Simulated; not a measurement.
# MoF2, a composed functional: a self-consistent calculation at fixed positions

Program: an electronic-structure code (development build), plane waves with its own PAW datasets. The system is an isolated atom, molecule or cluster in a periodic box.

## Input

Lengths are in Å, energies in eV and positions fractional. Keys for the starting density, mixing and convergence are left out.

```yaml
crystal:
  lattice:
    - [10.006376, 0.0, 0.0]
    - [0.0, 10.9268, 0.0]
    - [0.0, 0.0, 10.761415]
  atoms:
    - { symbol: Mo, position: [0.501418575, 0.501471977, 0.491356543] }
    - { symbol: F, position: [0.587306033, 0.622069497, 0.383738674] }
    - { symbol: F, position: [0.412693967, 0.377930503, 0.616261326] }
kpoints:
  mp_grid: { grid: [1, 1, 1], shift: [0.0, 0.0, 0.0] }
magnetization:
  spin_polarized: false
scf:
  occupations: { method: fermi_dirac }
  lower_state_search: "off"
hamiltonian:
  pseudopotentials: { kind: paw }
  xc: { exchange: { pbe: 0.89, slater: 0.11 }, correlation: lyp }
basis:
  ecutwfc: 420
```

## Result

- Free energy: -6544.7762 eV per cell, -2181.5921 eV per atom (its zero depends on the PAW datasets)
- Energy extrapolated to zero smearing: -6544.5531 eV per cell
- Valence electrons: 28
- k-points at the start of the run: 1
- Spin: not polarised

Electrons near each atom are the smooth valence density's integral over a sphere (radii in Å: Mo 1.40, F 0.96). The spheres may overlap, only waves up to 11 Å⁻¹ are summed, and the values aren't ionic charges.

| Atom | Electrons |
|---|---|
| Mo 1 | 12.19 |
| F 2 | 6.62 |
| F 3 | 6.58 |

Long-wave Fourier components of the smooth valence density, as its integral over the cell times exp(-iG·r), in electrons:

| h k l | d, Å | Re | Im |
|---|---|---|---|
| 0 1 0 | 10.927 | -23.0 | 0.08 |
| 0 0 1 | 10.761 | -23.3 | -0.66 |
| 1 0 0 | 10.006 | -24.7 | 0.08 |
| 0 1 1 | 7.667 | 25.9 | 0.55 |
| 0 1 -1 | 7.667 | 13.1 | -0.72 |
| 1 1 0 | 7.380 | 15.5 | -0.17 |
| 1 -1 0 | 7.380 | 25.5 | -0.01 |
| 1 0 1 | 7.328 | 25.6 | 0.53 |
| 1 0 -1 | 7.328 | 16.0 | -0.71 |
| 1 1 1 | 6.086 | -22.7 | -0.44 |
| 1 1 -1 | 6.086 | -5.28 | 0.80 |
| 1 -1 1 | 6.086 | -19.3 | -0.59 |
| 1 -1 -1 | 6.086 | -23.2 | 0.59 |
| 0 2 0 | 5.463 | 11.5 | -0.17 |

This state isn't known to be the ground state.
